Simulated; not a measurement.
# S4Au4LuRb, a composed functional: a self-consistent calculation at fixed positions

Program: an electronic-structure code (development build), plane waves with its own PAW datasets. The cell is a stack of two films. It was generated, and needn't be a real material.

## Input

Lengths are in Å, energies in eV and positions fractional. Keys for the starting density, mixing and convergence are left out.

```yaml
crystal:
  lattice:
    - [4.491451, 0.005716, 0.003566]
    - [0.009547, 7.669152, -0.043561]
    - [0.005818, -0.042544, 7.403052]
  atoms:
    - { symbol: S, position: [0.431796, 0.299778, 0.388536] }
    - { symbol: S, position: [0.933691, 0.806175, 0.383439] }
    - { symbol: Au, position: [0.70002, 0.555057, 0.366061] }
    - { symbol: Au, position: [0.711256, 0.051499, 0.388396] }
    - { symbol: Au, position: [0.176848, 0.817907, 0.130183] }
    - { symbol: Au, position: [0.17146, 0.304298, 0.125675] }
    - { symbol: Lu, position: [0.820973, 0.327409, 0.64692] }
    - { symbol: S, position: [0.306871, 0.447395, 0.844405] }
    - { symbol: S, position: [0.854409, 0.078051, 0.86739] }
    - { symbol: Rb, position: [0.356042, 0.814958, 0.642594] }
kpoints:
  mp_grid: { grid: [4, 3, 3], shift: [0.0, 0.5, 0.5] }
magnetization:
  spin_polarized: false
scf:
  occupations: { method: fermi_dirac }
  lower_state_search: "off"
hamiltonian:
  pseudopotentials: { kind: paw }
  xc: { exchange: { rpbe: 0.41, slater: 0.59 }, correlation: lda }
basis:
  ecutwfc: 420
```

## Result

- Free energy: -73529.4401 eV per cell, -7352.9440 eV per atom (its zero depends on the PAW datasets)
- Energy extrapolated to zero smearing: -73529.4352 eV per cell
- Valence electrons: 134
- k-points at the start of the run: 19
- Spin: not polarised

Electrons near each atom are the smooth valence density's integral over a sphere (radii in Å: S 1.32, Au 1.40, Lu 1.40, Rb 1.40). The spheres may overlap, only waves up to 11 Å⁻¹ are summed, and the values aren't ionic charges.

| Atom | Electrons |
|---|---|
| S 1 | 5.75 |
| S 2 | 6.10 |
| Au 3 | 18.10 |
| Au 4 | 18.19 |
| Au 5 | 17.82 |
| Au 6 | 17.84 |
| Lu 7 | 22.90 |
| S 8 | 5.31 |
| S 9 | 5.21 |
| Rb 10 | 7.56 |

Long-wave Fourier components of the smooth valence density, as its integral over the cell times exp(-iG·r), in electrons:

| h k l | d, Å | Re | Im |
|---|---|---|---|
| 0 1 0 | 7.669 | -6.31 | -17.9 |
| 0 0 1 | 7.403 | -20.6 | -23.3 |
| 0 1 -1 | 5.357 | -10.3 | 11.2 |
| 0 1 1 | 5.296 | 17.9 | -1.28 |
| 1 0 0 | 4.491 | 11.7 | 15.2 |
| 1 1 0 | 3.880 | 18.0 | -9.44 |
| 1 -1 0 | 3.871 | -15.1 | 2.22 |
| 1 0 1 | 3.843 | 3.10 | -43.5 |
| 1 0 -1 | 3.837 | 21.4 | -44.8 |
| 0 2 0 | 3.834 | -13.3 | 25.5 |
| 0 0 2 | 3.701 | -7.35 | -10.1 |
| 1 1 -1 | 3.443 | -19.5 | -5.21 |
| 1 -1 1 | 3.441 | 3.86 | -15.6 |
| 1 1 1 | 3.430 | 6.66 | 19.8 |

This state isn't known to be the ground state.
